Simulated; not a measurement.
# Ba2Ti2O6, PBE: a self-consistent calculation at fixed positions

Program: an electronic-structure code (development build), plane waves with its own PAW datasets. The cell is strained, with displaced atoms. It was generated, and needn't be a real material.

## Input

Lengths are in Å, energies in eV and positions fractional. Keys for the starting density, mixing and convergence are left out.

```yaml
crystal:
  lattice:
    - [3.89835, 0.031334, 0.087136]
    - [-0.055881, 3.972469, -3.846618]
    - [0.138272, 4.071355, 3.925478]
  atoms:
    - { symbol: Ba, position: [0.986618, 0.014235, 0.005058] }
    - { symbol: Ba, position: [0.008901, 0.503565, 0.489907] }
    - { symbol: Ti, position: [0.48321, 0.001592, 0.497846] }
    - { symbol: Ti, position: [0.519028, 0.472613, 0.995225] }
    - { symbol: O, position: [0.527175, 0.746593, 0.762235] }
    - { symbol: O, position: [0.544328, 0.255331, 0.258575] }
    - { symbol: O, position: [0.004276, 0.989158, 0.505899] }
    - { symbol: O, position: [0.012803, 0.499044, 0.00882] }
    - { symbol: O, position: [0.490859, 0.773029, 0.265959] }
    - { symbol: O, position: [0.498237, 0.266513, 0.76202] }
kpoints:
  mp_grid: { grid: [5, 3, 3], shift: [0.5, 0.5, 0.0] }
magnetization:
  spin_polarized: false
scf:
  occupations: { method: fermi_dirac }
  lower_state_search: "off"
hamiltonian:
  pseudopotentials: { kind: paw }
  xc: pbe
basis:
  ecutwfc: 420
```

## Result

- Free energy: -20318.0813 eV per cell, -2031.8081 eV per atom (its zero depends on the PAW datasets)
- Energy extrapolated to zero smearing: -20318.0813 eV per cell
- Valence electrons: 80
- k-points at the start of the run: 23
- Spin: not polarised

Electrons near each atom are the smooth valence density's integral over a sphere (radii in Å: Ba 1.40, Ti 1.40, O 0.95). The spheres may overlap, only waves up to 11 Å⁻¹ are summed, and the values aren't ionic charges.

| Atom | Electrons |
|---|---|
| Ba 1 | 7.50 |
| Ba 2 | 7.50 |
| Ti 3 | 12.12 |
| Ti 4 | 12.31 |
| O 5 | 5.71 |
| O 6 | 5.80 |
| O 7 | 5.75 |
| O 8 | 5.75 |
| O 9 | 5.73 |
| O 10 | 5.79 |

Long-wave Fourier components of the smooth valence density, as its integral over the cell times exp(-iG·r), in electrons:

| h k l | d, Å | Re | Im |
|---|---|---|---|
| 0 0 1 | 5.648 | 0.01 | -0.60 |
| 0 1 0 | 5.525 | 0.02 | -1.86 |
| 0 1 1 | 4.021 | -17.2 | -3.61 |
| 1 0 0 | 3.894 | -16.7 | 1.64 |
| 0 1 -1 | 3.882 | -16.9 | -1.60 |
| 1 0 1 | 3.278 | 0.22 | 1.34 |
| 1 -1 0 | 3.216 | -1.00 | -2.26 |
| 1 1 0 | 3.151 | 0.81 | 0.26 |
| 1 0 -1 | 3.139 | -0.22 | 2.66 |
| 0 0 2 | 2.824 | 11.2 | 2.72 |
| 1 1 1 | 2.822 | 10.8 | 0.78 |
| 1 -1 1 | 2.817 | 11.1 | 3.88 |
| 1 -1 -1 | 2.773 | 10.5 | -4.20 |
| 0 2 0 | 2.763 | 10.5 | 4.39 |

This state isn't known to be the ground state.
